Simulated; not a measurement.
# Sb2Te2Pt, a composed functional: a self-consistent calculation at fixed positions

Program: an electronic-structure code (development build), plane waves with its own PAW datasets. The cell is a crystal's, with a point defect. It was generated, and needn't be a real material.

## Input

Lengths are in Å, energies in eV and positions fractional. Keys for the starting density, mixing and convergence are left out.

```yaml
crystal:
  lattice:
    - [2.004709, 3.482892, 0.025777]
    - [-1.943057, 3.447297, -0.050207]
    - [0.16037, -2.343646, 9.57147]
  atoms:
    - { symbol: Sb, position: [0.441383, 0.422931, 0.220375] }
    - { symbol: Sb, position: [0.607249, 0.570905, 0.816365] }
    - { symbol: Te, position: [0.771352, 0.792743, 0.372721] }
    - { symbol: Pt, position: [0.197704, 0.22219, 0.649771] }
    - { symbol: Te, position: [0.002095, 0.009163, 0.994163] }
kpoints:
  mp_grid: { grid: [4, 4, 1], shift: [0, 0, 0] }
magnetization:
  spin_polarized: false
scf:
  occupations: { method: fermi_dirac, width: 0.0726 }
hamiltonian:
  pseudopotentials: { kind: paw }
  xc:
    exchange: pbe
    correlation: pbe
    exx: { coeff: 0.177, omega: 0.282 }
basis:
  ecutwfc: 420
```

## Result

The hybrid ran on the mesh above. Its free energy and density were then corrected to a 5×5×2 mesh, by adding the change that a PBE run showed between the two meshes.

- Free energy: -39463.9244 eV per cell, -7892.7849 eV per atom (its zero depends on the PAW datasets)
- Valence electrons: 80
- k-points at the start of the run: 10
- Spin: not polarised

Electrons near each atom are the smooth valence density's integral over a sphere (radii in Å: Sb 1.40, Te 1.40, Pt 1.40). The spheres may overlap, only waves up to 11 Å⁻¹ are summed, and the values aren't ionic charges.

| Atom | Electrons |
|---|---|
| Sb 1 | 13.22 |
| Sb 2 | 13.10 |
| Te 3 | 14.23 |
| Pt 4 | 16.84 |
| Te 5 | 14.22 |

Long-wave Fourier components of the smooth valence density, as its integral over the cell times exp(-iG·r), in electrons:

| h k l | d, Å | Re | Im |
|---|---|---|---|
| 0 0 1 | 9.558 | 2.77 | 2.69 |
| 0 0 2 | 4.779 | -11.2 | 3.91 |
| 1 0 0 | 3.443 | -1.00 | 1.19 |
| 1 1 -1 | 3.443 | 3.29 | 1.50 |
| 0 1 0 | 3.364 | -2.19 | -2.84 |
| 1 1 0 | 3.362 | 0.74 | -3.84 |
| 0 1 -1 | 3.338 | -6.38 | -0.26 |
| 1 0 -1 | 3.337 | -5.22 | -3.24 |
| 0 0 3 | 3.186 | 14.4 | 2.86 |
| 1 0 1 | 3.150 | 9.42 | 5.43 |
| 1 1 -2 | 3.129 | 5.10 | -1.97 |
| 0 1 1 | 3.031 | 9.62 | 0.74 |
| 0 1 -2 | 2.974 | 44.5 | 5.44 |
| 1 1 1 | 2.956 | 43.7 | -5.49 |

This state isn't known to be the ground state.
